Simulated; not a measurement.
# Ru2PrGe2, r2SCAN +U: a self-consistent calculation at fixed positions

Program: an electronic-structure code (development build), plane waves with its own PAW datasets. The cell matches entry 1538019 of the Crystallography Open Database, at 1.023 times its volume per atom.

## Input

Lengths are in Å, energies in eV and positions fractional. Keys for the starting density, mixing and convergence are left out.

```yaml
crystal:
  lattice:
    - [0.0, 4.295573, 0.0]
    - [4.295573, 0.0, 0.0]
    - [2.147786, 2.147786, -5.049288]
  atoms:
    - { symbol: Ru, position: [0.75, 0.25, 0.5] }
    - { symbol: Ru, position: [0.25, 0.75, 0.5] }
    - { symbol: Pr, position: [0.0, 0.0, 0.0] }
    - { symbol: Ge, position: [0.375, 0.375, 0.25] }
    - { symbol: Ge, position: [0.625, 0.625, 0.75] }
kpoints:
  mp_grid: { grid: [5, 5, 4], shift: [0.0, 0.0, 0.5] }
magnetization:
  spin_polarized: false
scf:
  occupations: { method: fermi_dirac }
hamiltonian:
  pseudopotentials: { kind: paw }
  xc: r2scan
  hubbard:
    projectors: all-electron-ortho-atomic
    sites:
      - { species: Pr, l: f, u_eff: 4.14 }
      - { species: Ru, l: d, u_eff: 3.28 }
basis:
  ecutwfc: 500
```

## Result

- Free energy: -27331.1264 eV per cell, -5466.2253 eV per atom (its zero depends on the PAW datasets)
- Energy extrapolated to zero smearing: -27331.0822 eV per cell
- Valence electrons: 73
- k-points at the start of the run: 50 (the crystal's symmetry wasn't imposed)
- Spin: not polarised

Electrons near each atom are the smooth valence density's integral over a sphere (radii in Å: Ru 1.40, Pr 1.40, Ge 1.40). The spheres may overlap, only waves up to 11 Å⁻¹ are summed, and the values aren't ionic charges.

| Atom | Electrons |
|---|---|
| Ru 1 | 15.34 |
| Ru 2 | 15.34 |
| Pr 3 | 10.30 |
| Ge 4 | 13.39 |
| Ge 5 | 13.39 |

Eigenvalues of the Hubbard occupation matrices (for one spin):

- Ru 1 4d: 0.62 0.78 0.78 0.79 0.83
- Ru 2 4d: 0.62 0.78 0.78 0.79 0.83
- Pr 3 4f: 0.01 0.01 0.01 0.01 0.01 0.01 0.99

Long-wave Fourier components of the smooth valence density, as its integral over the cell times exp(-iG·r), in electrons:

| h k l | d, Å | Re | Im |
|---|---|---|---|
| 0 0 1 | 5.049 | -17.5 | 0.00 |
| 0 1 0 | 3.953 | -8.03 | 0.00 |
| 1 0 0 | 3.953 | -8.02 | 0.00 |
| 0 1 1 | 3.953 | -8.03 | 0.00 |
| 1 0 1 | 3.953 | -8.02 | 0.00 |
| 1 -1 0 | 3.037 | 5.42 | 0.00 |
| 1 1 1 | 3.037 | 5.43 | 0.00 |
| 0 1 -1 | 2.650 | 17.2 | 0.00 |
| 1 0 -1 | 2.650 | 17.2 | 0.00 |
| 0 1 2 | 2.650 | 17.2 | 0.00 |
| 1 0 2 | 2.650 | 17.2 | 0.00 |
| 1 1 0 | 2.603 | 21.2 | 0.00 |
| 1 -1 1 | 2.603 | 21.2 | 0.00 |
| 1 -1 -1 | 2.603 | 21.2 | 0.00 |

This state isn't known to be the ground state.
